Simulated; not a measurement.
# PB, a composed functional: a self-consistent calculation at fixed positions

Program: an electronic-structure code (development build), plane waves with its own PAW datasets. The cell matches entry 1541726 of the Crystallography Open Database, at 0.987 times its volume per atom.

## Input

Lengths are in Å, energies in eV and positions fractional. Keys for the starting density, mixing and convergence are left out.

```yaml
crystal:
  lattice:
    - [0.0, 2.264905, 2.264905]
    - [2.264905, 0.0, 2.264905]
    - [2.264905, 2.264905, 0.0]
  atoms:
    - { symbol: P, position: [0.25, 0.25, 0.25] }
    - { symbol: B, position: [0.0, 0.0, 0.0] }
kpoints:
  mp_grid: { grid: [7, 7, 7], shift: [0.0, 0.0, 0.0] }
magnetization:
  spin_polarized: false
scf:
  occupations: { method: fermi_dirac, width: 0.1189 }
  lower_state_search: "off"
hamiltonian:
  pseudopotentials: { kind: paw }
  xc: { exchange: r2scan, correlation: pbe }
basis:
  ecutwfc: 500
```

## Result

- Free energy: -916.9899 eV per cell, -458.4950 eV per atom (its zero depends on the PAW datasets)
- Energy extrapolated to zero smearing: -916.9899 eV per cell
- Valence electrons: 8
- k-points at the start of the run: 20
- Spin: not polarised

Electrons near each atom are the smooth valence density's integral over a sphere (radii in Å: P 1.39, B 1.15). The spheres may overlap, only waves up to 11 Å⁻¹ are summed, and the values aren't ionic charges.

| Atom | Electrons |
|---|---|
| P 1 | 5.25 |
| B 2 | 3.33 |

Long-wave Fourier components of the smooth valence density, as its integral over the cell times exp(-iG·r), in electrons:

| h k l | d, Å | Re | Im |
|---|---|---|---|
| 0 0 1 | 2.615 | 1.19 | -1.27 |
| 0 1 0 | 2.615 | 1.19 | -1.27 |
| 1 0 0 | 2.615 | 1.19 | -1.27 |
| 1 1 1 | 2.615 | 1.19 | 1.27 |
| 0 1 1 | 2.265 | 0.05 | 0.00 |
| 1 0 1 | 2.265 | 0.05 | 0.00 |
| 1 1 0 | 2.265 | 0.05 | 0.00 |
| 1 2 1 | 1.601 | -0.02 | 0.00 |
| 2 1 1 | 1.601 | -0.02 | 0.00 |
| 0 1 -1 | 1.601 | -0.02 | 0.00 |
| 1 0 -1 | 1.601 | -0.02 | 0.00 |
| 1 1 2 | 1.601 | -0.02 | 0.00 |
| 1 -1 0 | 1.601 | -0.02 | 0.00 |
| 0 1 2 | 1.366 | -0.12 | -0.29 |

This state isn't known to be the ground state.
